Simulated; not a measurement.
# DyO3, r2SCAN: a self-consistent calculation at fixed positions

Program: an electronic-structure code (development build), plane waves with its own PAW datasets. The system is an isolated atom, molecule or cluster in a periodic box.

## Input

Lengths are in Å, energies in eV and positions fractional. Keys for the starting density, mixing and convergence are left out.

```yaml
crystal:
  lattice:
    - [14.256601, 0.0, 0.0]
    - [0.0, 10.99868, 0.0]
    - [0.0, 0.0, 14.685588]
  atoms:
    - { symbol: Dy, position: [0.460103177, 0.493687712, 0.503093065] }
    - { symbol: O, position: [0.400138081, 0.511459095, 0.365889685] }
    - { symbol: O, position: [0.623100558, 0.494973514, 0.512322194] }
    - { symbol: O, position: [0.376899442, 0.488540905, 0.634110315] }
kpoints:
  mp_grid: { grid: [1, 1, 1], shift: [0.0, 0.0, 0.0] }
magnetization:
  spin_polarized: false
scf:
  occupations: { method: gaussian, width: 0.1379 }
  lower_state_search: standard
hamiltonian:
  pseudopotentials: { kind: paw }
  xc: r2scan
basis:
  ecutwfc: 500
```

## Result

- Free energy: -12309.4347 eV per cell, -3077.3587 eV per atom (its zero depends on the PAW datasets)
- Energy extrapolated to zero smearing: -12309.3437 eV per cell
- Valence electrons: 38
- k-points at the start of the run: 1
- Spin: not polarised

Electrons near each atom are the smooth valence density's integral over a sphere (radii in Å: Dy 1.40, O 0.95). The spheres may overlap, only waves up to 11 Å⁻¹ are summed, and the values aren't ionic charges.

| Atom | Electrons |
|---|---|
| Dy 1 | 17.72 |
| O 2 | 5.34 |
| O 3 | 5.29 |
| O 4 | 5.32 |

Long-wave Fourier components of the smooth valence density, as its integral over the cell times exp(-iG·r), in electrons:

| h k l | d, Å | Re | Im |
|---|---|---|---|
| 0 0 1 | 14.686 | -33.0 | 0.84 |
| 1 0 0 | 14.257 | -31.9 | -8.26 |
| 0 1 0 | 10.999 | -36.8 | -0.91 |
| 1 0 1 | 10.229 | 28.4 | 5.21 |
| 1 0 -1 | 10.229 | 27.8 | 5.69 |
| 0 1 1 | 8.803 | 32.7 | 0.08 |
| 0 1 -1 | 8.803 | 31.3 | 1.70 |
| 1 1 0 | 8.708 | 30.8 | 8.76 |
| 1 -1 0 | 8.708 | 31.0 | 7.22 |
| 1 1 1 | 7.490 | -28.0 | -6.23 |
| 1 1 -1 | 7.490 | -26.4 | -5.87 |
| 1 -1 1 | 7.490 | -27.1 | -3.87 |
| 1 -1 -1 | 7.490 | -27.6 | -5.16 |
| 0 0 2 | 7.343 | 21.8 | -1.58 |

This state isn't known to be the ground state.
